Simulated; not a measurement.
# AsGe, PBE: a self-consistent calculation at fixed positions

Program: an electronic-structure code (development build), plane waves with its own PAW datasets. The cell is a known structure type with other elements put in, at an estimated volume. It was generated, and needn't be a real material.

## Input

Lengths are in Å, energies in eV and positions fractional. Keys for the starting density, mixing and convergence are left out.

```yaml
crystal:
  lattice:
    - [0.0, 3.62199, 0.0]
    - [3.62199, 0.0, 0.0]
    - [1.810995, 1.810995, -2.851909]
  atoms:
    - { symbol: As, position: [0.427, 0.427, 0.146] }
    - { symbol: Ge, position: [0.0, 0.0, 0.0] }
kpoints:
  mp_grid: { grid: [6, 6, 6], shift: [0.0, 0.0, 0.5] }
magnetization:
  spin_polarized: false
scf:
  occupations: { method: methfessel_paxton, width: 0.0509 }
  lower_state_search: "off"
hamiltonian:
  pseudopotentials: { kind: paw }
  xc: pbe
basis:
  ecutwfc: 420
```

## Result

- Free energy: -9150.8802 eV per cell, -4575.4401 eV per atom (its zero depends on the PAW datasets)
- Energy extrapolated to zero smearing: -9150.8801 eV per cell
- Valence electrons: 29
- k-points at the start of the run: 28
- Spin: not polarised

Electrons near each atom are the smooth valence density's integral over a sphere (radii in Å: As 1.40, Ge 1.40). The spheres may overlap, only waves up to 11 Å⁻¹ are summed, and the values aren't ionic charges.

| Atom | Electrons |
|---|---|
| As 1 | 14.28 |
| Ge 2 | 12.99 |

Long-wave Fourier components of the smooth valence density, as its integral over the cell times exp(-iG·r), in electrons:

| h k l | d, Å | Re | Im |
|---|---|---|---|
| 0 1 0 | 3.058 | 0.62 | -4.51 |
| 0 1 1 | 3.058 | 0.62 | 4.51 |
| 1 0 0 | 3.058 | 0.62 | -4.51 |
| 1 0 1 | 3.058 | 0.62 | 4.51 |
| 0 0 1 | 2.852 | 15.3 | -7.73 |
| 1 1 1 | 2.561 | 17.7 | 0.00 |
| 1 -1 0 | 2.561 | 17.7 | 0.00 |
| 1 1 0 | 1.905 | 11.1 | 5.38 |
| 1 1 2 | 1.905 | 11.1 | -5.38 |
| 1 -1 1 | 1.905 | 11.1 | -5.38 |
| 1 -1 -1 | 1.905 | 11.1 | 5.38 |
| 0 2 1 | 1.811 | 13.1 | 0.00 |
| 2 0 1 | 1.811 | 13.1 | 0.00 |
| 0 1 2 | 1.683 | 5.11 | 5.72 |

This state isn't known to be the ground state.
